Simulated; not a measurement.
# O12Ge4Cu4, PBE: a self-consistent calculation at fixed positions

Program: an electronic-structure code (development build), plane waves with its own PAW datasets. The cell matches entry 1528527 of the Crystallography Open Database, at 1.016 times its volume per atom.

## Input

Lengths are in Å, energies in eV and positions fractional. Keys for the starting density, mixing and convergence are left out.

```yaml
crystal:
  lattice:
    - [9.65037839, 0.0, 0.0]
    - [0.0, 8.54460586, 0.0]
    - [0.0, 0.0, 2.9453759]
  atoms:
    - { symbol: O, position: [0.4035, 0.153, 0.5] }
    - { symbol: O, position: [0.9035, 0.153, 0.5] }
    - { symbol: O, position: [0.0965, 0.653, 0.5] }
    - { symbol: O, position: [0.5965, 0.653, 0.5] }
    - { symbol: O, position: [0.151, 0.0, 0.0] }
    - { symbol: O, position: [0.651, 0.0, 0.0] }
    - { symbol: O, position: [0.349, 0.5, 0.0] }
    - { symbol: O, position: [0.849, 0.5, 0.0] }
    - { symbol: Ge, position: [0.04, 0.0, 0.5] }
    - { symbol: Ge, position: [0.54, 0.0, 0.5] }
    - { symbol: Ge, position: [0.46, 0.5, 0.5] }
    - { symbol: Ge, position: [0.96, 0.5, 0.5] }
    - { symbol: Cu, position: [0.25, 0.25, 0.0], spin: 1.0 }
    - { symbol: Cu, position: [0.75, 0.25, 0.0], spin: 1.0 }
    - { symbol: Cu, position: [0.25, 0.75, 0.0], spin: -1.0 }
    - { symbol: Cu, position: [0.75, 0.75, 0.0], spin: -1.0 }
    - { symbol: O, position: [0.4035, 0.847, 0.5] }
    - { symbol: O, position: [0.9035, 0.847, 0.5] }
    - { symbol: O, position: [0.0965, 0.347, 0.5] }
    - { symbol: O, position: [0.5965, 0.347, 0.5] }
kpoints:
  mp_grid: { grid: [2, 2, 6], shift: [0.0, 0.0, 0.5] }
magnetization:
  spin_polarized: true
scf:
  occupations: { method: cold, width: 0.0842 }
hamiltonian:
  pseudopotentials: { kind: paw }
  xc: pbe
basis:
  ecutwfc: 420
```

## Result

- Free energy: -50473.7278 eV per cell, -2523.6864 eV per atom (its zero depends on the PAW datasets)
- Energy extrapolated to zero smearing: -50473.7289 eV per cell
- Valence electrons: 204
- k-points at the start of the run: 12
- Spin: collinear

Electrons near each atom are the smooth valence density's integral over a sphere (radii in Å: O 0.95, Ge 1.40, Cu 1.40). The spheres may overlap, only waves up to 11 Å⁻¹ are summed, and the values aren't ionic charges. The spin moments are the program's own, from other spheres that don't overlap.

| Atom | Electrons | Spin moment, μB |
|---|---|---|
| O 1 | 5.54 | -0.30 |
| O 2 | 5.54 | -0.30 |
| O 3 | 5.54 | -0.30 |
| O 4 | 5.54 | -0.30 |
| O 5 | 5.71 | 0.00 |
| O 6 | 5.71 | 0.00 |
| O 7 | 5.71 | 0.00 |
| O 8 | 5.71 | 0.00 |
| Ge 9 | 14.10 | 0.00 |
| Ge 10 | 14.10 | 0.00 |
| Ge 11 | 14.10 | 0.00 |
| Ge 12 | 14.10 | 0.00 |
| Cu 13 | 18.13 | -0.36 |
| Cu 14 | 18.13 | -0.36 |
| Cu 15 | 18.13 | -0.36 |
| Cu 16 | 18.13 | -0.36 |
| O 17 | 5.54 | -0.30 |
| O 18 | 5.54 | -0.30 |
| O 19 | 5.54 | -0.30 |
| O 20 | 5.54 | -0.30 |

Long-wave Fourier components of the smooth valence density, as its integral over the cell times exp(-iG·r), in electrons:

| h k l | d, Å | Re | Im |
|---|---|---|---|
| 2 0 0 | 4.825 | -18.4 | 0.00 |
| 0 2 0 | 4.272 | -14.8 | 0.00 |
| 2 1 0 | 4.202 | 0.00 | -18.1 |
| 2 -1 0 | 4.202 | 0.00 | -18.1 |
| 2 2 0 | 3.199 | 83.1 | 0.00 |
| 2 -2 0 | 3.199 | 83.1 | 0.00 |
| 0 0 1 | 2.945 | 2.80 | 0.00 |
| 2 0 1 | 2.514 | -99.2 | 0.00 |
| 2 0 -1 | 2.514 | -99.2 | 0.00 |
| 2 3 0 | 2.453 | 0.00 | -58.0 |
| 2 -3 0 | 2.453 | 0.00 | -58.0 |
| 0 2 1 | 2.425 | -60.4 | 0.00 |
| 0 2 -1 | 2.425 | -60.4 | 0.00 |
| 4 0 0 | 2.413 | 35.6 | 0.00 |

This state isn't known to be the ground state.
